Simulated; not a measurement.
# TlNd3, r2SCAN: a self-consistent calculation at fixed positions

Program: an electronic-structure code (development build), plane waves with its own PAW datasets. The cell matches entry 1538088 of the Crystallography Open Database, at 1.014 times its volume per atom.

## Input

Lengths are in Å, energies in eV and positions fractional. Keys for the starting density, mixing and convergence are left out.

```yaml
crystal:
  lattice:
    - [4.95603714, 0.0, 0.0]
    - [0.0, 4.95603714, 0.0]
    - [0.0, 0.0, 4.95603714]
  atoms:
    - { symbol: Tl, position: [0.0, 0.0, 0.0] }
    - { symbol: Nd, position: [0.0, 0.5, 0.5] }
    - { symbol: Nd, position: [0.5, 0.0, 0.5] }
    - { symbol: Nd, position: [0.5, 0.5, 0.0] }
kpoints:
  mp_grid: { grid: [4, 4, 4], shift: [0.0, 0.0, 0.0] }
magnetization:
  spin_polarized: false
scf:
  occupations: { method: fermi_dirac }
  lower_state_search: standard
hamiltonian:
  pseudopotentials: { kind: paw }
  xc: r2scan
basis:
  ecutwfc: 500
```

## Result

- Free energy: -33487.1572 eV per cell, -8371.7893 eV per atom (its zero depends on the PAW datasets)
- Energy extrapolated to zero smearing: -33486.7637 eV per cell
- Valence electrons: 55
- k-points at the start of the run: 36 (the crystal's symmetry wasn't imposed)
- Spin: not polarised

Electrons near each atom are the smooth valence density's integral over a sphere (radii in Å: Tl 1.40, Nd 1.40). The spheres may overlap, only waves up to 11 Å⁻¹ are summed, and the values aren't ionic charges.

| Atom | Electrons |
|---|---|
| Tl 1 | 11.40 |
| Nd 2 | 11.58 |
| Nd 3 | 11.58 |
| Nd 4 | 11.58 |

Long-wave Fourier components of the smooth valence density, as its integral over the cell times exp(-iG·r), in electrons:

| h k l | d, Å | Re | Im |
|---|---|---|---|
| 0 0 1 | 4.956 | -0.05 | 0.00 |
| 0 1 0 | 4.956 | -0.05 | 0.00 |
| 1 0 0 | 4.956 | -0.05 | 0.00 |
| 0 1 1 | 3.504 | 0.43 | 0.00 |
| 0 1 -1 | 3.504 | 0.42 | 0.00 |
| 1 0 1 | 3.504 | 0.43 | 0.00 |
| 1 0 -1 | 3.504 | 0.42 | 0.00 |
| 1 1 0 | 3.504 | 0.43 | 0.00 |
| 1 -1 0 | 3.504 | 0.42 | 0.00 |
| 1 1 1 | 2.861 | 24.8 | 0.00 |
| 1 1 -1 | 2.861 | 24.8 | 0.00 |
| 1 -1 1 | 2.861 | 24.8 | 0.00 |
| 1 -1 -1 | 2.861 | 24.8 | 0.00 |
| 0 0 2 | 2.478 | 20.2 | 0.00 |

This state isn't known to be the ground state.
